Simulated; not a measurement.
# Rb4F10Sb2, a composed functional: a self-consistent calculation at fixed positions

Program: an electronic-structure code (development build), plane waves with its own PAW datasets. The cell is a known structure type with other elements put in, at an estimated volume. It was generated, and needn't be a real material.

## Input

Lengths are in Å, energies in eV and positions fractional. Keys for the starting density, mixing and convergence are left out.

```yaml
crystal:
  lattice:
    - [6.497726, 0.0, 0.0]
    - [3.248863, -7.104035, 0.0]
    - [0.0, 0.0, -6.752904]
  atoms:
    - { symbol: Rb, position: [0.7521, 0.4958, 0.75] }
    - { symbol: Rb, position: [0.2479, 0.5042, 0.25] }
    - { symbol: F, position: [0.3521, 0.7626, 0.9659] }
    - { symbol: F, position: [0.6479, 0.2374, 0.4659] }
    - { symbol: F, position: [0.1147, 0.2374, 0.0341] }
    - { symbol: F, position: [0.8853, 0.7626, 0.5341] }
    - { symbol: F, position: [0.6479, 0.2374, 0.0341] }
    - { symbol: F, position: [0.3521, 0.7626, 0.5341] }
    - { symbol: F, position: [0.8853, 0.7626, 0.9659] }
    - { symbol: F, position: [0.1147, 0.2374, 0.4659] }
    - { symbol: F, position: [0.2302, 0.5396, 0.75] }
    - { symbol: F, position: [0.7698, 0.4604, 0.25] }
    - { symbol: Rb, position: [0.5702, 0.8596, 0.25] }
    - { symbol: Rb, position: [0.4298, 0.1404, 0.75] }
    - { symbol: Sb, position: [0.0896, 0.8208, 0.75] }
    - { symbol: Sb, position: [0.9104, 0.1792, 0.25] }
kpoints:
  mp_grid: { grid: [3, 3, 3], shift: [0.0, 0.0, 0.0] }
magnetization:
  spin_polarized: false
scf:
  occupations: { method: fermi_dirac }
  lower_state_search: "off"
hamiltonian:
  pseudopotentials: { kind: paw }
  xc: { exchange: { slater: 0.19, rpw86: 0.81 }, correlation: lda }
basis:
  ecutwfc: 420
```

## Result

- Free energy: -34542.0673 eV per cell, -2158.8792 eV per atom (its zero depends on the PAW datasets)
- Energy extrapolated to zero smearing: -34542.0673 eV per cell
- Valence electrons: 136
- k-points at the start of the run: 8
- Spin: not polarised

Electrons near each atom are the smooth valence density's integral over a sphere (radii in Å: Rb 1.40, F 0.96, Sb 1.40). The spheres may overlap, only waves up to 11 Å⁻¹ are summed, and the values aren't ionic charges.

| Atom | Electrons |
|---|---|
| Rb 1 | 7.44 |
| Rb 2 | 7.44 |
| F 3 | 6.70 |
| F 4 | 6.70 |
| F 5 | 6.70 |
| F 6 | 6.70 |
| F 7 | 6.70 |
| F 8 | 6.70 |
| F 9 | 6.70 |
| F 10 | 6.70 |
| F 11 | 6.73 |
| F 12 | 6.73 |
| Rb 13 | 7.48 |
| Rb 14 | 7.48 |
| Sb 15 | 13.06 |
| Sb 16 | 13.06 |

Long-wave Fourier components of the smooth valence density, as its integral over the cell times exp(-iG·r), in electrons:

| h k l | d, Å | Re | Im |
|---|---|---|---|
| 0 1 0 | 7.104 | -3.09 | 0.00 |
| 1 0 0 | 5.909 | 14.2 | 0.00 |
| 1 1 0 | 5.909 | 14.2 | 0.00 |
| 0 1 1 | 4.894 | -24.8 | 0.00 |
| 0 1 -1 | 4.894 | 24.8 | 0.00 |
| 1 0 1 | 4.447 | 18.2 | 0.00 |
| 1 0 -1 | 4.447 | -18.2 | 0.00 |
| 1 1 1 | 4.447 | -18.2 | 0.00 |
| 1 1 -1 | 4.447 | 18.2 | 0.00 |
| 1 2 0 | 3.827 | -12.8 | 0.00 |
| 1 -1 0 | 3.827 | -12.8 | 0.00 |
| 0 2 0 | 3.552 | -40.5 | 0.00 |
| 0 0 2 | 3.377 | -7.23 | 0.00 |
| 1 2 1 | 3.330 | -27.3 | 0.00 |

This state isn't known to be the ground state.
